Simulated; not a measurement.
# Li2Zn2P2, r2SCAN: a self-consistent calculation at fixed positions

Program: an electronic-structure code (development build), plane waves with its own PAW datasets. The cell is a known structure type with other elements put in, at an estimated volume, with no exact symmetry. It was generated, and needn't be a real material.

## Input

Lengths are in Å, energies in eV and positions fractional. Keys for the starting density, mixing and convergence are left out.

```yaml
crystal:
  lattice:
    - [-2.81105333, 5.52521192, 2.83918373]
    - [2.84020865, 0.03209839, 2.80414327]
    - [2.91409349, 2.83502028, -0.04178746]
  atoms:
    - { symbol: Li, position: [0.389825, 0.131991, 0.710425] }
    - { symbol: Li, position: [0.884632, 0.631392, 0.760809] }
    - { symbol: Zn, position: [0.169612, 0.347787, 0.211973] }
    - { symbol: Zn, position: [0.616094, 0.851058, 0.23136] }
    - { symbol: P, position: [0.02188, 0.013187, 0.943528] }
    - { symbol: P, position: [0.512386, 0.525735, 0.020631] }
kpoints:
  mp_grid: { grid: [3, 5, 5], shift: [0.5, 0.5, 0.5] }
magnetization:
  spin_polarized: false
scf:
  occupations: { method: fermi_dirac, width: 0.0451 }
  lower_state_search: "off"
hamiltonian:
  pseudopotentials: { kind: paw }
  xc: r2scan
basis:
  ecutwfc: 500
```

## Result

- Free energy: -8582.9416 eV per cell, -1430.4903 eV per atom (its zero depends on the PAW datasets)
- Energy extrapolated to zero smearing: -8582.9416 eV per cell
- Valence electrons: 40
- k-points at the start of the run: 38
- Spin: not polarised

Electrons near each atom are the smooth valence density's integral over a sphere (radii in Å: Li 1.40, Zn 1.40, P 1.39). The spheres may overlap, only waves up to 11 Å⁻¹ are summed, and the values aren't ionic charges.

| Atom | Electrons |
|---|---|
| Li 1 | 3.22 |
| Li 2 | 3.03 |
| Zn 3 | 11.47 |
| Zn 4 | 11.50 |
| P 5 | 4.66 |
| P 6 | 4.99 |

Long-wave Fourier components of the smooth valence density, as the integral over the cell of the density times exp(-iG·r), in electrons:

| h k l | d, Å | Re | Im |
|---|---|---|---|
| 1 0 0 | 6.494 | -2.87 | -2.48 |
| 0 1 1 | 3.454 | -1.03 | 0.68 |
| 1 0 1 | 3.420 | -1.06 | 2.71 |
| 0 1 0 | 3.395 | 0.14 | 0.05 |
| 0 0 1 | 3.335 | 7.21 | -13.1 |
| 1 1 1 | 3.271 | 0.20 | 12.7 |
| 2 0 0 | 3.247 | 1.12 | -13.2 |
| 1 -1 0 | 3.222 | 8.74 | 12.8 |
| 1 -1 -1 | 2.868 | -14.8 | 7.14 |
| 1 1 0 | 2.833 | -16.5 | -1.12 |
| 2 0 1 | 2.790 | -16.1 | 0.62 |
| 1 0 -1 | 2.656 | 2.02 | -3.52 |
| 2 1 1 | 2.577 | 2.90 | -2.23 |
| 2 -1 0 | 2.553 | 2.04 | -5.00 |

This state isn't known to be the ground state.
